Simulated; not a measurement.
# VNi2Sn, HSE06: a self-consistent calculation at fixed positions

Program: an electronic-structure code (development build), plane waves with its own PAW datasets. The cell is a known structure type with other elements put in, then strained and with its atoms displaced. It was generated, and needn't be a real material.

## Input

Lengths are in Å, energies in eV and positions fractional. Keys for the starting density, mixing and convergence are left out.

```yaml
crystal:
  lattice:
    - [0.007306, 2.990413, 2.979775]
    - [2.981237, -0.001888, 2.988968]
    - [2.996714, 3.015082, -0.017364]
  atoms:
    - { symbol: V, position: [0.492618, 0.507868, 0.537474], spin: 2.0 }
    - { symbol: Ni, position: [0.241788, 0.276531, 0.243665], spin: 2.0 }
    - { symbol: Ni, position: [0.722711, 0.740667, 0.785735], spin: 2.0 }
    - { symbol: Sn, position: [0.004381, 0.988421, 0.004481], spin: 0.0 }
kpoints:
  mp_grid: { grid: [5, 5, 5], shift: [0, 0, 0] }
magnetization:
  spin_polarized: true
scf:
  occupations: { method: fermi_dirac, width: 0.0204 }
hamiltonian:
  pseudopotentials: { kind: paw }
  xc: hse06
basis:
  ecutwfc: 420
```

## Result

- Free energy: -20615.5032 eV per cell, -5153.8758 eV per atom (its zero depends on the PAW datasets)
- Energy extrapolated to zero smearing: -20615.5024 eV per cell
- Valence electrons: 63
- k-points at the start of the run: 63
- Spin: collinear
- Total spin moment of the cell: about 1.9 μB

Electrons near each atom are the smooth valence density's integral over a sphere (radii in Å: V 1.40, Ni 1.38, Sn 1.40). The spheres may overlap, only waves up to 11 Å⁻¹ are summed, and the values aren't ionic charges. The spin moments are the program's own, from other spheres that don't overlap.

| Atom | Electrons | Spin moment, μB |
|---|---|---|
| V 1 | 12.23 | 1.72 |
| Ni 2 | 18.06 | 0.02 |
| Ni 3 | 18.06 | 0.02 |
| Sn 4 | 12.68 | -0.03 |

Long-wave Fourier components of the smooth valence density, as the integral over the cell of the density times exp(-iG·r), in electrons:

| h k l | d, Å | Re | Im |
|---|---|---|---|
| 0 0 1 | 3.479 | 4.12 | 1.54 |
| 0 1 0 | 3.455 | -3.30 | 1.30 |
| 1 1 1 | 3.453 | 1.45 | 2.29 |
| 1 0 0 | 3.441 | -1.74 | -0.87 |
| 1 0 1 | 3.003 | -11.0 | -2.58 |
| 1 1 0 | 2.993 | -10.5 | -1.22 |
| 0 1 1 | 2.985 | -11.1 | 2.04 |
| 0 1 -1 | 2.130 | 33.1 | 2.52 |
| 1 1 2 | 2.125 | 32.9 | -5.62 |
| 1 0 -1 | 2.116 | 32.6 | 6.06 |
| 1 2 1 | 2.111 | 33.0 | -3.14 |
| 2 1 1 | 2.111 | 33.4 | 0.46 |
| 1 -1 0 | 2.109 | 33.2 | 3.65 |
| 1 0 2 | 1.818 | -4.00 | 2.00 |

This state isn't known to be the ground state.
